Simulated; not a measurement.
# Sc16, PBE: a self-consistent calculation at fixed positions

Program: an electronic-structure code (development build), plane waves with its own PAW datasets. The cell is disordered. It was generated, and needn't be a real material.

## Input

Lengths are in Å, energies in eV and positions fractional. Keys for the starting density, mixing and convergence are left out.

```yaml
crystal:
  lattice:
    - [7.814678, -0.420401, -0.610219]
    - [-0.624253, 6.472373, 0.102638]
    - [-0.567348, -0.294472, 8.131993]
  atoms:
    - { symbol: Sc, position: [0.439994, 0.988345, 0.76419] }
    - { symbol: Sc, position: [0.056491, 0.066812, 0.756855] }
    - { symbol: Sc, position: [0.589396, 0.268225, 0.116086] }
    - { symbol: Sc, position: [0.146159, 0.180621, 0.420242] }
    - { symbol: Sc, position: [0.739409, 0.752487, 0.769459] }
    - { symbol: Sc, position: [0.486935, 0.03305, 0.407974] }
    - { symbol: Sc, position: [0.826403, 0.871515, 0.435178] }
    - { symbol: Sc, position: [0.35311, 0.418784, 0.787399] }
    - { symbol: Sc, position: [0.141572, 0.693822, 0.581968] }
    - { symbol: Sc, position: [0.021628, 0.636633, 0.217058] }
    - { symbol: Sc, position: [0.812754, 0.405055, 0.453689] }
    - { symbol: Sc, position: [0.765272, 0.300511, 0.801575] }
    - { symbol: Sc, position: [0.409971, 0.560285, 0.395874] }
    - { symbol: Sc, position: [0.916741, 0.081326, 0.094564] }
    - { symbol: Sc, position: [0.266824, 0.951291, 0.0679] }
    - { symbol: Sc, position: [0.624051, 0.731632, 0.103237] }
kpoints:
  mp_grid: { grid: [3, 3, 3], shift: [0.0, 0.5, 0.0] }
magnetization:
  spin_polarized: false
scf:
  occupations: { method: fermi_dirac }
  lower_state_search: "off"
hamiltonian:
  pseudopotentials: { kind: paw }
  xc: pbe
basis:
  ecutwfc: 420
```

## Result

- Free energy: -34167.7373 eV per cell, -2135.4836 eV per atom (its zero depends on the PAW datasets)
- Energy extrapolated to zero smearing: -34167.2793 eV per cell
- Valence electrons: 176
- k-points at the start of the run: 14
- Spin: not polarised

Electrons near each atom are the smooth valence density's integral over a sphere (radii in Å: Sc 1.40). The spheres may overlap, only waves up to 11 Å⁻¹ are summed, and the values aren't ionic charges.

| Atom | Electrons |
|---|---|
| Sc 1 | 9.59 |
| Sc 2 | 9.65 |
| Sc 3 | 9.55 |
| Sc 4 | 9.53 |
| Sc 5 | 9.49 |
| Sc 6 | 9.55 |
| Sc 7 | 9.65 |
| Sc 8 | 9.42 |
| Sc 9 | 9.59 |
| Sc 10 | 9.47 |
| Sc 11 | 9.53 |
| Sc 12 | 9.52 |
| Sc 13 | 9.43 |
| Sc 14 | 9.58 |
| Sc 15 | 9.54 |
| Sc 16 | 9.51 |

Long-wave Fourier components of the smooth valence density, as its integral over the cell times exp(-iG·r), in electrons:

| h k l | d, Å | Re | Im |
|---|---|---|---|
| 0 0 1 | 8.066 | -9.69 | -1.41 |
| 1 0 0 | 7.675 | -1.26 | 7.02 |
| 0 1 0 | 6.425 | 16.0 | 1.48 |
| 1 0 -1 | 6.025 | -11.5 | 9.33 |
| 1 -1 0 | 5.348 | 4.25 | -7.42 |
| 1 0 1 | 5.188 | -5.18 | 5.57 |
| 0 1 -1 | 5.116 | 4.64 | -7.16 |
| 0 1 1 | 4.940 | 14.8 | -1.79 |
| 1 -1 -1 | 4.616 | 5.51 | -8.28 |
| 1 1 0 | 4.592 | 3.68 | -3.90 |
| 1 -1 1 | 4.314 | 1.36 | 0.47 |
| 1 1 -1 | 4.203 | 5.15 | -8.40 |
| 0 0 2 | 4.033 | -7.00 | 5.27 |
| 2 0 0 | 3.837 | -1.16 | 4.67 |

This state isn't known to be the ground state.
